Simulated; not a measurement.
# Tl4Br4Co3Zr3, a composed functional +U: a self-consistent calculation at fixed positions

Program: an electronic-structure code (development build), plane waves with its own PAW datasets. The cell is a stack of two films. It was generated, and needn't be a real material.

## Input

Lengths are in Å, energies in eV and positions fractional. Keys for the starting density, mixing and convergence are left out.

```yaml
crystal:
  lattice:
    - [4.311759, -0.018267, -0.020315]
    - [-0.015436, 3.657703, 0.013851]
    - [-0.111643, 0.090083, 23.355826]
  atoms:
    - { symbol: Tl, position: [0.859251, 0.577381, 0.03977] }
    - { symbol: Tl, position: [0.861491, 0.617168, 0.226218] }
    - { symbol: Tl, position: [0.84062, 0.618458, 0.398358] }
    - { symbol: Tl, position: [0.890293, 0.619905, 0.588541] }
    - { symbol: Br, position: [0.367531, 0.11393, 0.135911] }
    - { symbol: Br, position: [0.368884, 0.134098, 0.317725] }
    - { symbol: Br, position: [0.378152, 0.119011, 0.495977] }
    - { symbol: Br, position: [0.342488, 0.123208, 0.667416] }
    - { symbol: Co, position: [0.223867, 0.72438, 0.772448] }
    - { symbol: Co, position: [0.738216, 0.707729, 0.853829] }
    - { symbol: Co, position: [0.226732, 0.670551, 0.945357] }
    - { symbol: Zr, position: [0.744099, 0.249856, 0.769722] }
    - { symbol: Zr, position: [0.240984, 0.263559, 0.866543] }
    - { symbol: Zr, position: [0.706062, 0.232163, 0.948583] }
kpoints:
  mp_grid: { grid: [4, 5, 1], shift: [0.0, 0.5, 0.0] }
magnetization:
  spin_polarized: false
scf:
  occupations: { method: fermi_dirac }
  lower_state_search: "off"
hamiltonian:
  pseudopotentials: { kind: paw }
  xc: { exchange: r2scan, correlation: pbesol }
  hubbard:
    projectors: all-electron-ortho-atomic
    sites: [{ species: Co, l: d, u_eff: 6.8 }]
basis:
  ecutwfc: 500
```

## Result

- Free energy: -85091.7425 eV per cell, -6077.9816 eV per atom (its zero depends on the PAW datasets)
- Energy extrapolated to zero smearing: -85091.6696 eV per cell
- Valence electrons: 167
- k-points at the start of the run: 11
- Spin: not polarised

Electrons near each atom are the smooth valence density's integral over a sphere (radii in Å: Tl 1.40, Br 1.40, Co 1.39, Zr 1.40). The spheres may overlap, only waves up to 11 Å⁻¹ are summed, and the values aren't ionic charges.

| Atom | Electrons |
|---|---|
| Tl 1 | 11.32 |
| Tl 2 | 11.10 |
| Tl 3 | 11.11 |
| Tl 4 | 11.12 |
| Br 5 | 6.06 |
| Br 6 | 6.09 |
| Br 7 | 6.06 |
| Br 8 | 6.11 |
| Co 9 | 16.48 |
| Co 10 | 16.73 |
| Co 11 | 16.76 |
| Zr 12 | 9.95 |
| Zr 13 | 10.23 |
| Zr 14 | 10.21 |

Eigenvalues of the Hubbard occupation matrices (for one spin):

- Co 9 3d: 0.12 0.92 0.94 0.96 0.98
- Co 10 3d: 0.15 0.90 0.93 0.95 0.96
- Co 11 3d: 0.16 0.91 0.92 0.96 0.96

Long-wave Fourier components of the smooth valence density, as its integral over the cell times exp(-iG·r), in electrons:

| h k l | d, Å | Re | Im |
|---|---|---|---|
| 0 0 1 | 23.355 | 33.7 | 37.7 |
| 0 0 2 | 11.677 | -4.49 | 36.4 |
| 0 0 3 | 7.785 | -10.7 | 11.3 |
| 0 0 4 | 5.839 | 0.40 | -2.56 |
| 0 0 5 | 4.671 | 20.6 | 9.31 |
| 1 0 0 | 4.311 | 13.0 | 7.37 |
| 1 0 -1 | 4.247 | -10.5 | -0.88 |
| 1 0 1 | 4.233 | 11.0 | -4.47 |
| 1 0 -2 | 4.057 | 2.66 | 7.09 |
| 1 0 2 | 4.032 | 2.33 | 0.48 |
| 0 0 6 | 3.892 | -18.0 | 6.05 |
| 1 0 -3 | 3.787 | 5.66 | -5.46 |
| 1 0 3 | 3.757 | 2.15 | -0.53 |
| 0 1 0 | 3.658 | -26.6 | 27.1 |

This state isn't known to be the ground state.
